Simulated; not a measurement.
# Ag4Ta2Se8K2, a composed functional: a self-consistent calculation at fixed positions

Program: an electronic-structure code (development build), plane waves with its own PAW datasets. The cell matches entry 1509660 of the Crystallography Open Database, at 0.976 times its volume per atom.

## Input

Lengths are in Å, energies in eV and positions fractional. Keys for the starting density, mixing and convergence are left out.

```yaml
crystal:
  lattice:
    - [-7.748371, 0.0, 0.0]
    - [0.0, 0.0, 5.684864]
    - [0.0, 9.426657, 2.842432]
  atoms:
    - { symbol: Ag, position: [0.75, 0.80683, 0.21514] }
    - { symbol: Ag, position: [0.25, 0.02197, 0.78486] }
    - { symbol: Ta, position: [0.75, 0.29605, 0.22026] }
    - { symbol: Ta, position: [0.25, 0.51631, 0.77974] }
    - { symbol: Se, position: [0.75, 0.43802, 0.42476] }
    - { symbol: Se, position: [0.25, 0.86278, 0.57524] }
    - { symbol: K, position: [0.75, 0.83527, 0.63326] }
    - { symbol: K, position: [0.25, 0.46853, 0.36674] }
    - { symbol: Se, position: [0.75, 0.64392, 0.0073] }
    - { symbol: Se, position: [0.25, 0.65122, 0.9927] }
    - { symbol: Ag, position: [0.0, 0.3881, 0.0] }
    - { symbol: Ag, position: [0.5, 0.3881, 0.0] }
    - { symbol: Se, position: [0.00584, 0.04716, 0.21884] }
    - { symbol: Se, position: [0.99416, 0.266, 0.78116] }
    - { symbol: Se, position: [0.49416, 0.04716, 0.21884] }
    - { symbol: Se, position: [0.50584, 0.266, 0.78116] }
kpoints:
  mp_grid: { grid: [3, 4, 2], shift: [0.0, 0.0, 0.5] }
magnetization:
  spin_polarized: false
scf:
  occupations: { method: fermi_dirac }
  lower_state_search: "off"
hamiltonian:
  pseudopotentials: { kind: paw }
  xc: { exchange: r2scan, correlation: pbe }
basis:
  ecutwfc: 500
```

## Result

- Free energy: -97215.1887 eV per cell, -6075.9493 eV per atom (its zero depends on the PAW datasets)
- Energy extrapolated to zero smearing: -97215.1887 eV per cell
- Valence electrons: 248
- k-points at the start of the run: 8
- Spin: not polarised

Electrons near each atom are the smooth valence density's integral over a sphere (radii in Å: Ag 1.40, Ta 1.40, Se 1.40, K 1.40). The spheres may overlap, only waves up to 11 Å⁻¹ are summed, and the values aren't ionic charges.

| Atom | Electrons |
|---|---|
| Ag 1 | 18.47 |
| Ag 2 | 18.47 |
| Ta 3 | 11.44 |
| Ta 4 | 11.44 |
| Se 5 | 15.24 |
| Se 6 | 15.24 |
| K 7 | 7.80 |
| K 8 | 7.80 |
| Se 9 | 15.41 |
| Se 10 | 15.41 |
| Ag 11 | 18.49 |
| Ag 12 | 18.49 |
| Se 13 | 15.31 |
| Se 14 | 15.31 |
| Se 15 | 15.31 |
| Se 16 | 15.31 |

Long-wave Fourier components of the smooth valence density, as its integral over the cell times exp(-iG·r), in electrons:

| h k l | d, Å | Re | Im |
|---|---|---|---|
| 0 0 1 | 9.427 | 52.7 | 0.00 |
| 1 0 1 | 5.986 | 55.3 | 0.00 |
| 1 0 -1 | 5.986 | -55.3 | 0.00 |
| 0 1 0 | 5.443 | -16.1 | -20.6 |
| 0 1 1 | 5.443 | -16.1 | -20.6 |
| 0 0 2 | 4.713 | -23.2 | 0.00 |
| 1 1 0 | 4.454 | 2.35 | -16.2 |
| 1 1 1 | 4.454 | -2.35 | 16.2 |
| 1 -1 0 | 4.454 | -2.35 | -16.2 |
| 1 -1 -1 | 4.454 | 2.35 | 16.2 |
| 0 1 2 | 4.216 | -39.7 | -4.14 |
| 0 1 -1 | 4.216 | -39.7 | -4.14 |
| 1 0 2 | 4.027 | 12.2 | 0.00 |
| 1 0 -2 | 4.027 | -12.2 | 0.00 |

This state isn't known to be the ground state.
